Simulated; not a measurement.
# BiBa, r2SCAN: a self-consistent calculation at fixed positions

Program: an electronic-structure code (development build), plane waves with its own PAW datasets. The system is an isolated atom, molecule or cluster in a periodic box.

## Input

Lengths are in Å, energies in eV and positions fractional. Keys for the starting density, mixing and convergence are left out.

```yaml
crystal:
  lattice:
    - [12.737861, 0.0, 0.0]
    - [0.0, 13.399156, 0.0]
    - [0.0, 0.0, 11.088386]
  atoms:
    - { symbol: Bi, position: [0.324634, 0.038695, 0.090669] }
    - { symbol: Ba, position: [0.606995, 0.207812, 0.16748] }
kpoints:
  mp_grid: { grid: [1, 1, 1], shift: [0.0, 0.0, 0.0] }
magnetization:
  spin_polarized: false
scf:
  occupations: { method: cold, width: 0.1374 }
  lower_state_search: "off"
hamiltonian:
  pseudopotentials: { kind: paw }
  xc: r2scan
basis:
  ecutwfc: 500
```

## Result

- Free energy: -18370.9776 eV per cell, -9185.4888 eV per atom (its zero depends on the PAW datasets)
- Energy extrapolated to zero smearing: -18370.9517 eV per cell
- Valence electrons: 25
- k-points at the start of the run: 1
- Spin: not polarised

Electrons near each atom are the smooth valence density's integral over a sphere (radii in Å: Bi 1.40, Ba 1.40). The spheres may overlap, only waves up to 11 Å⁻¹ are summed, and the values aren't ionic charges.

| Atom | Electrons |
|---|---|
| Bi 1 | 12.68 |
| Ba 2 | 7.24 |

Long-wave Fourier components of the smooth valence density, as its integral over the cell times exp(-iG·r), in electrons:

| h k l | d, Å | Re | Im |
|---|---|---|---|
| 0 1 0 | 13.399 | 16.8 | -12.2 |
| 1 0 0 | 12.738 | -13.7 | -7.80 |
| 0 0 1 | 11.088 | 16.5 | -15.3 |
| 1 1 0 | 9.232 | -6.31 | -3.18 |
| 1 -1 0 | 9.232 | -9.86 | -18.7 |
| 0 1 1 | 8.543 | 3.84 | -15.9 |
| 0 1 -1 | 8.543 | 21.1 | 2.41 |
| 1 0 1 | 8.364 | -10.9 | 0.91 |
| 1 0 -1 | 8.364 | -6.12 | -16.8 |
| 1 1 1 | 7.095 | -5.52 | -2.73 |
| 1 1 -1 | 7.095 | -6.57 | -7.19 |
| 1 -1 1 | 7.095 | -16.5 | -6.21 |
| 1 -1 -1 | 7.095 | 5.36 | -20.1 |
| 0 2 0 | 6.700 | 5.16 | -9.95 |

This state isn't known to be the ground state.
